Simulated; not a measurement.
# TmH2, r2SCAN: a self-consistent calculation at fixed positions

Program: an electronic-structure code (development build), plane waves with its own PAW datasets. The cell is a known structure type with other elements put in, at an estimated volume. It was generated, and needn't be a real material.

## Input

Lengths are in Å, energies in eV and positions fractional. Keys for the starting density, mixing and convergence are left out.

```yaml
crystal:
  lattice:
    - [0.0, 2.528165, 2.528165]
    - [2.528165, 0.0, 2.528165]
    - [2.528165, 2.528165, 0.0]
  atoms:
    - { symbol: Tm, position: [0.0, 0.0, 0.0] }
    - { symbol: H, position: [0.25, 0.25, 0.25] }
    - { symbol: H, position: [0.75, 0.75, 0.75] }
kpoints:
  mp_grid: { grid: [6, 6, 6], shift: [0.0, 0.0, 0.0] }
magnetization:
  spin_polarized: false
scf:
  occupations: { method: gaussian, width: 0.0145 }
  lower_state_search: standard
hamiltonian:
  pseudopotentials: { kind: paw }
  xc: r2scan
basis:
  ecutwfc: 500
```

## Result

- Free energy: -12955.8047 eV per cell, -4318.6016 eV per atom (its zero depends on the PAW datasets)
- Energy extrapolated to zero smearing: -12955.8033 eV per cell
- Valence electrons: 25
- k-points at the start of the run: 16
- Spin: not polarised

Electrons near each atom are the smooth valence density's integral over a sphere (radii in Å: Tm 1.40, H 0.66). The spheres may overlap, only waves up to 11 Å⁻¹ are summed, and the values aren't ionic charges.

| Atom | Electrons |
|---|---|
| Tm 1 | 20.97 |
| H 2 | 0.73 |
| H 3 | 0.73 |

Long-wave Fourier components of the smooth valence density, as its integral over the cell times exp(-iG·r), in electrons:

| h k l | d, Å | Re | Im |
|---|---|---|---|
| 0 0 1 | 2.919 | 15.6 | 0.00 |
| 0 1 0 | 2.919 | 15.6 | 0.00 |
| 1 0 0 | 2.919 | 15.6 | 0.00 |
| 1 1 1 | 2.919 | 15.6 | 0.00 |
| 0 1 1 | 2.528 | 12.8 | 0.00 |
| 1 0 1 | 2.528 | 12.8 | 0.00 |
| 1 1 0 | 2.528 | 12.8 | 0.00 |
| 1 2 1 | 1.788 | 11.2 | 0.00 |
| 2 1 1 | 1.788 | 11.2 | 0.00 |
| 0 1 -1 | 1.788 | 11.2 | 0.00 |
| 1 0 -1 | 1.788 | 11.2 | 0.00 |
| 1 1 2 | 1.788 | 11.2 | 0.00 |
| 1 -1 0 | 1.788 | 11.2 | 0.00 |
| 0 1 2 | 1.524 | 8.36 | 0.00 |

This state isn't known to be the ground state.
